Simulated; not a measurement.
# Na2Cr2S4, r2SCAN: a self-consistent calculation at fixed positions

Program: an electronic-structure code (development build), plane waves with its own PAW datasets. The cell matches entry 9012109 of the Crystallography Open Database, at 0.997 times its volume per atom.

## Input

Lengths are in Å, energies in eV and positions fractional. Keys for the starting density, mixing and convergence are left out.

```yaml
crystal:
  lattice:
    - [0.0, 2.04993101, 12.98067211]
    - [3.55057392, 0.0, 0.0]
    - [0.0, -2.04992102, 6.49033605]
  atoms:
    - { symbol: Na, position: [0.0, 0.5, 0.5] }
    - { symbol: Na, position: [0.5, 0.0, 0.5] }
    - { symbol: Cr, position: [0.0, 0.0, 0.0] }
    - { symbol: Cr, position: [0.5, 0.5, 0.0] }
    - { symbol: S, position: [0.2662, 0.0, 0.2662] }
    - { symbol: S, position: [0.7662, 0.5, 0.2662] }
    - { symbol: S, position: [0.2338, 0.5, 0.7338] }
    - { symbol: S, position: [0.7338, 0.0, 0.7338] }
kpoints:
  mp_grid: { grid: [3, 5, 6], shift: [0.0, 0.5, 0.5] }
magnetization:
  spin_polarized: true
scf:
  occupations: { method: fermi_dirac }
hamiltonian:
  pseudopotentials: { kind: paw }
  xc: r2scan
basis:
  ecutwfc: 500
```

## Result

- Free energy: -13376.0704 eV per cell, -1672.0088 eV per atom (its zero depends on the PAW datasets)
- Energy extrapolated to zero smearing: -13376.0703 eV per cell
- Valence electrons: 70
- k-points at the start of the run: 27
- Spin: collinear
- Total spin moment of the cell: about 6.0 μB

Electrons near each atom are the smooth valence density's integral over a sphere (radii in Å: Na 1.40, Cr 1.40, S 1.32). The spheres may overlap, only waves up to 11 Å⁻¹ are summed, and the values aren't ionic charges. The spin moments are the program's own, from other spheres that don't overlap.

| Atom | Electrons | Spin moment, μB |
|---|---|---|
| Na 1 | 8.32 | 0.00 |
| Na 2 | 8.32 | 0.00 |
| Cr 3 | 13.31 | 2.81 |
| Cr 4 | 13.31 | 2.81 |
| S 5 | 5.47 | -0.06 |
| S 6 | 5.47 | -0.06 |
| S 7 | 5.47 | -0.06 |
| S 8 | 5.47 | -0.06 |

Long-wave Fourier components of the smooth valence density, as its integral over the cell times exp(-iG·r), in electrons:

| h k l | d, Å | Re | Im |
|---|---|---|---|
| 2 0 1 | 6.490 | 14.9 | 0.00 |
| 4 0 2 | 3.245 | 23.3 | 0.00 |
| 1 1 0 | 3.037 | 4.32 | 0.00 |
| 1 -1 0 | 3.037 | 4.32 | 0.00 |
| 0 0 1 | 3.037 | 4.32 | 0.00 |
| 2 0 0 | 2.932 | 21.5 | 0.00 |
| 1 1 1 | 2.932 | 21.5 | 0.00 |
| 1 -1 1 | 2.932 | 21.5 | 0.00 |
| 3 1 1 | 2.600 | 36.6 | 0.00 |
| 3 -1 1 | 2.600 | 36.6 | 0.00 |
| 2 0 2 | 2.600 | 36.6 | 0.00 |
| 4 0 1 | 2.413 | 0.66 | 0.00 |
| 3 1 2 | 2.413 | 0.66 | 0.00 |
| 3 -1 2 | 2.413 | 0.66 | 0.00 |

This state isn't known to be the ground state.
